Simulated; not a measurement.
# Ni2Ta, PBE: a self-consistent calculation at fixed positions

Program: an electronic-structure code (development build), plane waves with its own PAW datasets. The cell matches entry 1522278 of the Crystallography Open Database, at 1.011 times its volume per atom.

## Input

Lengths are in Å, energies in eV and positions fractional. Keys for the starting density, mixing and convergence are left out.

```yaml
crystal:
  lattice:
    - [0.0, 3.171673, 0.0]
    - [3.171673, 0.0, 0.0]
    - [1.585836, 1.585836, -3.989683]
  atoms:
    - { symbol: Ni, position: [0.333, 0.333, 0.334] }
    - { symbol: Ni, position: [0.667, 0.667, 0.666] }
    - { symbol: Ta, position: [0.0, 0.0, 0.0] }
kpoints:
  mp_grid: { grid: [6, 6, 5], shift: [0.5, 0.5, 0.0] }
magnetization:
  spin_polarized: false
scf:
  occupations: { method: fermi_dirac }
  lower_state_search: "off"
hamiltonian:
  pseudopotentials: { kind: paw }
  xc: pbe
basis:
  ecutwfc: 420
```

## Result

- Free energy: -21612.7439 eV per cell, -7204.2480 eV per atom (its zero depends on the PAW datasets)
- Energy extrapolated to zero smearing: -21612.7219 eV per cell
- Valence electrons: 49
- k-points at the start of the run: 54
- Spin: not polarised

Electrons near each atom are the smooth valence density's integral over a sphere (radii in Å: Ni 1.38, Ta 1.40). The spheres may overlap, only waves up to 11 Å⁻¹ are summed, and the values aren't ionic charges.

| Atom | Electrons |
|---|---|
| Ni 1 | 17.99 |
| Ni 2 | 17.99 |
| Ta 3 | 11.34 |

Long-wave Fourier components of the smooth valence density, as its integral over the cell times exp(-iG·r), in electrons:

| h k l | d, Å | Re | Im |
|---|---|---|---|
| 0 0 1 | 3.990 | -6.74 | 0.00 |
| 0 1 1 | 2.947 | -7.10 | 0.00 |
| 1 0 1 | 2.947 | -7.10 | 0.00 |
| 0 1 0 | 2.947 | -7.10 | 0.00 |
| 1 0 0 | 2.947 | -7.10 | 0.00 |
| 1 1 1 | 2.243 | 27.1 | 0.00 |
| 1 -1 0 | 2.243 | 27.1 | 0.00 |
| 0 1 2 | 2.038 | 24.7 | 0.00 |
| 1 0 2 | 2.038 | 24.7 | 0.00 |
| 0 1 -1 | 2.038 | 24.7 | 0.00 |
| 1 0 -1 | 2.038 | 24.7 | 0.00 |
| 0 0 2 | 1.995 | -6.95 | 0.00 |
| 1 1 2 | 1.955 | -6.99 | 0.00 |
| 1 -1 1 | 1.955 | -6.99 | 0.00 |

This state isn't known to be the ground state.
